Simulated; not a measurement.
# AgCrS2N, PBE: a self-consistent calculation at fixed positions

Program: an electronic-structure code (development build), plane waves with its own PAW datasets. The cell is a crystal's, with a point defect. It was generated, and needn't be a real material.

## Input

Lengths are in Å, energies in eV and positions fractional. Keys for the starting density, mixing and convergence are left out.

```yaml
crystal:
  lattice:
    - [1.817456, 3.196556, -0.015017]
    - [-1.827455, 3.202329, -0.005606]
    - [-0.015039, -2.156204, 7.171818]
  atoms:
    - { symbol: Ag, position: [0.14309, 0.217546, 0.478706] }
    - { symbol: Cr, position: [0.991443, 0.996116, 0.02565] }
    - { symbol: S, position: [0.269053, 0.238425, 0.801933] }
    - { symbol: S, position: [0.77132, 0.777775, 0.207486] }
    - { symbol: "N", position: [0.988207, 0.792734, 0.629364] }
kpoints:
  mp_grid: { grid: [6, 6, 3], shift: [0.5, 0.5, 0.5] }
magnetization:
  spin_polarized: false
scf:
  occupations: { method: gaussian, width: 0.1511 }
  lower_state_search: "off"
hamiltonian:
  pseudopotentials: { kind: paw }
  xc: pbe
basis:
  ecutwfc: 420
```

## Result

- Free energy: -13151.2792 eV per cell, -2630.2558 eV per atom (its zero depends on the PAW datasets)
- Energy extrapolated to zero smearing: -13151.2401 eV per cell
- Valence electrons: 50
- k-points at the start of the run: 54
- Spin: not polarised

Electrons near each atom are the smooth valence density's integral over a sphere (radii in Å: Ag 1.40, Cr 1.40, S 1.32, N 1.02). The spheres may overlap, only waves up to 11 Å⁻¹ are summed, and the values aren't ionic charges.

| Atom | Electrons |
|---|---|
| Ag 1 | 18.18 |
| Cr 2 | 13.12 |
| S 3 | 5.20 |
| S 4 | 5.32 |
| N 5 | 4.48 |

Long-wave Fourier components of the smooth valence density, as its integral over the cell times exp(-iG·r), in electrons:

| h k l | d, Å | Re | Im |
|---|---|---|---|
| 0 0 1 | 7.165 | -4.84 | -1.11 |
| 0 0 2 | 3.582 | 17.7 | -3.06 |
| 1 1 -1 | 3.167 | 18.6 | 8.61 |
| 0 1 0 | 3.138 | 13.8 | -9.12 |
| 1 0 0 | 3.126 | 21.0 | -9.20 |
| 1 1 0 | 3.061 | -3.31 | -4.75 |
| 0 1 -1 | 3.041 | 5.28 | 11.7 |
| 1 0 -1 | 3.041 | -4.36 | 10.9 |
| 1 1 -2 | 2.757 | -1.45 | -3.22 |
| 0 1 1 | 2.733 | 6.27 | 8.10 |
| 1 0 1 | 2.717 | 1.98 | 8.48 |
| 1 1 1 | 2.559 | 11.2 | 7.35 |
| 1 0 -2 | 2.557 | 9.63 | -4.22 |
| 0 1 -2 | 2.550 | 1.86 | -7.57 |

This state isn't known to be the ground state.
